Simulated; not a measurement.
# F12Sb2Fe, PBE: a self-consistent calculation at fixed positions

Program: an electronic-structure code (development build), plane waves with its own PAW datasets. The cell is a known structure type with other elements put in, at an estimated volume. It was generated, and needn't be a real material.

## Input

Lengths are in Å, energies in eV and positions fractional. Keys for the starting density, mixing and convergence are left out.

```yaml
crystal:
  lattice:
    - [5.151178, 0.0, 0.0]
    - [2.548016, 4.90304, 0.0]
    - [0.128117, 2.684189, 8.426414]
  atoms:
    - { symbol: F, position: [0.958, 0.2364, 0.5706] }
    - { symbol: F, position: [0.042, 0.7636, 0.4294] }
    - { symbol: F, position: [0.975, 0.2397, 0.8626] }
    - { symbol: F, position: [0.025, 0.7603, 0.1374] }
    - { symbol: Sb, position: [0.23136, 0.99248, 0.76257] }
    - { symbol: Sb, position: [0.76864, 0.00752, 0.23743] }
    - { symbol: F, position: [0.519, 0.7717, 0.9325] }
    - { symbol: F, position: [0.481, 0.2283, 0.0675] }
    - { symbol: Fe, position: [0.5, 0.5, 0.5] }
    - { symbol: F, position: [0.4715, 0.7789, 0.631] }
    - { symbol: F, position: [0.5285, 0.2211, 0.369] }
    - { symbol: F, position: [0.05, 0.7649, 0.7903] }
    - { symbol: F, position: [0.95, 0.2351, 0.2097] }
    - { symbol: F, position: [0.4104, 0.232, 0.6904] }
    - { symbol: F, position: [0.5896, 0.768, 0.3096] }
kpoints:
  mp_grid: { grid: [4, 4, 2], shift: [0.5, 0.5, 0.5] }
magnetization:
  spin_polarized: false
scf:
  occupations: { method: fermi_dirac }
  lower_state_search: "off"
hamiltonian:
  pseudopotentials: { kind: paw }
  xc: pbe
basis:
  ecutwfc: 420
```

## Result

- Free energy: -27146.4689 eV per cell, -1809.7646 eV per atom (its zero depends on the PAW datasets)
- Energy extrapolated to zero smearing: -27146.4112 eV per cell
- Valence electrons: 130
- k-points at the start of the run: 16
- Spin: not polarised

Electrons near each atom are the smooth valence density's integral over a sphere (radii in Å: F 0.96, Sb 1.40, Fe 1.40). The spheres may overlap, only waves up to 11 Å⁻¹ are summed, and the values aren't ionic charges.

| Atom | Electrons |
|---|---|
| F 1 | 6.75 |
| F 2 | 6.75 |
| F 3 | 6.75 |
| F 4 | 6.75 |
| Sb 5 | 14.58 |
| Sb 6 | 14.58 |
| F 7 | 6.75 |
| F 8 | 6.75 |
| Fe 9 | 15.17 |
| F 10 | 6.75 |
| F 11 | 6.75 |
| F 12 | 6.74 |
| F 13 | 6.74 |
| F 14 | 6.75 |
| F 15 | 6.75 |

Long-wave Fourier components of the smooth valence density, as its integral over the cell times exp(-iG·r), in electrons:

| h k l | d, Å | Re | Im |
|---|---|---|---|
| 0 0 1 | 8.426 | -14.6 | 0.00 |
| 0 1 1 | 4.741 | 13.6 | 0.00 |
| 0 1 0 | 4.672 | 17.5 | 0.00 |
| 1 0 0 | 4.531 | -9.50 | 0.00 |
| 1 1 0 | 4.491 | 17.8 | 0.00 |
| 1 1 1 | 4.257 | 15.7 | 0.00 |
| 1 0 -1 | 4.231 | -14.9 | 0.00 |
| 0 0 2 | 4.213 | -14.8 | 0.00 |
| 1 0 1 | 3.787 | 41.3 | 0.00 |
| 0 1 2 | 3.745 | -41.3 | 0.00 |
| 1 1 -1 | 3.723 | -40.4 | 0.00 |
| 0 1 -1 | 3.644 | 14.0 | 0.00 |
| 1 1 2 | 3.353 | 13.8 | 0.00 |
| 1 0 -2 | 3.311 | -15.9 | 0.00 |

This state isn't known to be the ground state.
